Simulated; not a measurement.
# Zr2Ir2, r2SCAN: a self-consistent calculation at fixed positions

Program: an electronic-structure code (development build), plane waves with its own PAW datasets. The cell is disordered. It was generated, and needn't be a real material.

## Input

Lengths are in Å, energies in eV and positions fractional. Keys for the starting density, mixing and convergence are left out.

```yaml
crystal:
  lattice:
    - [3.938718, -0.123226, 0.478529]
    - [0.90343, 3.378777, 1.575073]
    - [-0.374532, -3.381252, 3.333544]
  atoms:
    - { symbol: Zr, position: [0.990464, 0.679833, 0.095462] }
    - { symbol: Zr, position: [0.430914, 0.966758, 0.862564] }
    - { symbol: Ir, position: [0.804351, 0.388801, 0.445222] }
    - { symbol: Ir, position: [0.386796, 0.056002, 0.392906] }
kpoints:
  mp_grid: { grid: [5, 5, 4], shift: [0.0, 0.0, 0.0] }
magnetization:
  spin_polarized: false
scf:
  occupations: { method: gaussian, width: 0.1002 }
  lower_state_search: "off"
hamiltonian:
  pseudopotentials: { kind: paw }
  xc: r2scan
basis:
  ecutwfc: 500
```

## Result

- Free energy: -32283.5159 eV per cell, -8070.8790 eV per atom (its zero depends on the PAW datasets)
- Energy extrapolated to zero smearing: -32283.5081 eV per cell
- Valence electrons: 58
- k-points at the start of the run: 51
- Spin: not polarised

Electrons near each atom are the smooth valence density's integral over a sphere (radii in Å: Zr 1.40, Ir 1.40). The spheres may overlap, only waves up to 11 Å⁻¹ are summed, and the values aren't ionic charges.

| Atom | Electrons |
|---|---|
| Zr 1 | 10.86 |
| Zr 2 | 10.89 |
| Ir 3 | 16.83 |
| Ir 4 | 17.08 |

Long-wave Fourier components of the smooth valence density, as the integral over the cell of the density times exp(-iG·r), in electrons:

| h k l | d, Å | Re | Im |
|---|---|---|---|
| 0 0 1 | 4.411 | -10.2 | -11.0 |
| 1 0 0 | 3.804 | -4.42 | 0.84 |
| 0 1 0 | 3.435 | 5.78 | -3.34 |
| 0 1 -1 | 3.401 | 4.18 | 12.7 |
| 1 0 1 | 3.090 | 5.51 | -9.27 |
| 1 1 0 | 3.011 | -13.6 | -11.4 |
| 1 1 -1 | 2.798 | -1.49 | 10.1 |
| 1 0 -1 | 2.709 | 2.66 | -1.13 |
| 1 -1 1 | 2.335 | -1.92 | 6.99 |
| 0 1 1 | 2.320 | -0.57 | 11.7 |
| 0 1 -2 | 2.288 | -11.9 | -11.4 |
| 1 1 1 | 2.261 | -0.83 | 11.3 |
| 1 -1 0 | 2.251 | -14.7 | -14.1 |
| 0 0 2 | 2.205 | 7.30 | 10.8 |

This state isn't known to be the ground state.
